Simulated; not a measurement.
# Br6TeCs2Cl, a composed functional: a self-consistent calculation at fixed positions

Program: an electronic-structure code (development build), plane waves with its own PAW datasets. The cell is a crystal's, with a point defect. It was generated, and needn't be a real material.

## Input

Lengths are in Å, energies in eV and positions fractional. Keys for the starting density, mixing and convergence are left out.

```yaml
crystal:
  lattice:
    - [0.001646, 5.700563, 5.701042]
    - [5.701308, 0.004321, 5.698366]
    - [5.706203, 5.702782, -0.000574]
  atoms:
    - { symbol: Br, position: [0.765578, 0.234707, 0.282463] }
    - { symbol: Br, position: [0.251542, 0.743598, 0.229558] }
    - { symbol: Br, position: [0.267999, 0.740797, 0.739609] }
    - { symbol: Br, position: [0.789121, 0.217997, 0.730947] }
    - { symbol: Br, position: [0.2519, 0.286345, 0.744403] }
    - { symbol: Br, position: [0.775333, 0.756165, 0.228184] }
    - { symbol: Te, position: [0.95859, 0.023671, 0.01592] }
    - { symbol: Cs, position: [0.235663, 0.244121, 0.249685] }
    - { symbol: Cs, position: [0.774448, 0.745656, 0.752129] }
    - { symbol: Cl, position: [0.428933, 0.515312, 0.421195] }
kpoints:
  mp_grid: { grid: [3, 3, 3], shift: [0.0, 0.0, 0.0] }
magnetization:
  spin_polarized: false
scf:
  occupations: { method: cold, width: 0.0679 }
  lower_state_search: "off"
hamiltonian:
  pseudopotentials: { kind: paw }
  xc: { exchange: rpbe, correlation: lda }
basis:
  ecutwfc: 420
```

## Result

- Free energy: -36618.5448 eV per cell, -3661.8545 eV per atom (its zero depends on the PAW datasets)
- Energy extrapolated to zero smearing: -36618.5423 eV per cell
- Valence electrons: 83
- k-points at the start of the run: 14
- Spin: not polarised

Electrons near each atom are the smooth valence density's integral over a sphere (radii in Å: Br 1.40, Te 1.40, Cs 1.40, Cl 1.28). The spheres may overlap, only waves up to 11 Å⁻¹ are summed, and the values aren't ionic charges.

| Atom | Electrons |
|---|---|
| Br 1 | 6.08 |
| Br 2 | 6.24 |
| Br 3 | 6.05 |
| Br 4 | 6.09 |
| Br 5 | 6.08 |
| Br 6 | 6.10 |
| Te 7 | 13.87 |
| Cs 8 | 6.70 |
| Cs 9 | 6.70 |
| Cl 10 | 6.36 |

Long-wave Fourier components of the smooth valence density, as its integral over the cell times exp(-iG·r), in electrons:

| h k l | d, Å | Re | Im |
|---|---|---|---|
| 0 0 1 | 6.586 | 7.64 | -3.77 |
| 1 1 1 | 6.585 | 6.39 | -3.92 |
| 1 0 0 | 6.582 | 11.7 | 0.46 |
| 0 1 0 | 6.578 | 7.82 | -1.18 |
| 0 1 1 | 5.703 | 16.0 | 0.64 |
| 1 1 0 | 5.700 | 17.3 | 5.38 |
| 1 0 1 | 5.699 | 15.1 | 5.30 |
| 1 1 2 | 4.034 | 13.5 | 2.39 |
| 1 0 -1 | 4.033 | 15.8 | 3.18 |
| 2 1 1 | 4.031 | 12.8 | 7.43 |
| 1 2 1 | 4.030 | 15.3 | 6.29 |
| 0 1 -1 | 4.030 | 16.1 | 0.28 |
| 1 -1 0 | 4.029 | 15.6 | 10.5 |
| 0 1 2 | 3.440 | 9.71 | -6.88 |

This state isn't known to be the ground state.
